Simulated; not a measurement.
# PdH3Eu, LDA: a self-consistent calculation at fixed positions

Program: an electronic-structure code (development build), plane waves with its own PAW datasets. The cell is strained, with displaced atoms. It was generated, and needn't be a real material.

## Input

Lengths are in Å, energies in eV and positions fractional. Keys for the starting density, mixing and convergence are left out.

```yaml
crystal:
  lattice:
    - [3.891803, 0.022015, 0.031065]
    - [0.022015, 3.871652, -0.043688]
    - [0.031065, -0.043688, 3.919564]
  atoms:
    - { symbol: Pd, position: [0.996849, 0.006923, 0.985164] }
    - { symbol: H, position: [0.508003, 0.983657, 0.000933] }
    - { symbol: H, position: [0.999955, 0.509918, 0.017645] }
    - { symbol: H, position: [0.018615, 0.014894, 0.493057] }
    - { symbol: Eu, position: [0.50063, 0.509164, 0.489173] }
kpoints:
  mp_grid: { grid: [5, 5, 5], shift: [0.5, 0.0, 0.0] }
magnetization:
  spin_polarized: false
scf:
  occupations: { method: fermi_dirac }
  lower_state_search: "off"
hamiltonian:
  pseudopotentials: { kind: paw }
  xc: lda
basis:
  ecutwfc: 420
```

## Result

- Free energy: -15453.4933 eV per cell, -3090.6987 eV per atom (its zero depends on the PAW datasets)
- Energy extrapolated to zero smearing: -15453.0348 eV per cell
- Valence electrons: 38
- k-points at the start of the run: 63
- Spin: not polarised

Electrons near each atom are the smooth valence density's integral over a sphere (radii in Å: Pd 1.40, H 0.66, Eu 1.40). The spheres may overlap, only waves up to 11 Å⁻¹ are summed, and the values aren't ionic charges.

| Atom | Electrons |
|---|---|
| Pd 1 | 17.41 |
| H 2 | 0.60 |
| H 3 | 0.60 |
| H 4 | 0.59 |
| Eu 5 | 14.70 |

Long-wave Fourier components of the smooth valence density, as its integral over the cell times exp(-iG·r), in electrons:

| h k l | d, Å | Re | Im |
|---|---|---|---|
| 0 0 1 | 3.918 | 2.83 | 0.36 |
| 1 0 0 | 3.891 | 2.86 | 0.27 |
| 0 1 0 | 3.871 | 2.87 | 0.13 |
| 0 1 -1 | 2.785 | 19.1 | -2.50 |
| 1 0 1 | 2.784 | 19.2 | 1.83 |
| 1 1 0 | 2.760 | 19.1 | -0.93 |
| 1 0 -1 | 2.739 | 18.9 | -1.23 |
| 1 -1 0 | 2.728 | 18.9 | 1.20 |
| 0 1 1 | 2.723 | 18.9 | 0.83 |
| 1 -1 1 | 2.268 | 0.04 | 0.59 |
| 1 1 -1 | 2.262 | 0.11 | -0.02 |
| 1 1 1 | 2.252 | 0.08 | 0.70 |
| 1 -1 -1 | 2.211 | 0.11 | -0.13 |
| 0 0 2 | 1.959 | 13.8 | 2.04 |

This state isn't known to be the ground state.
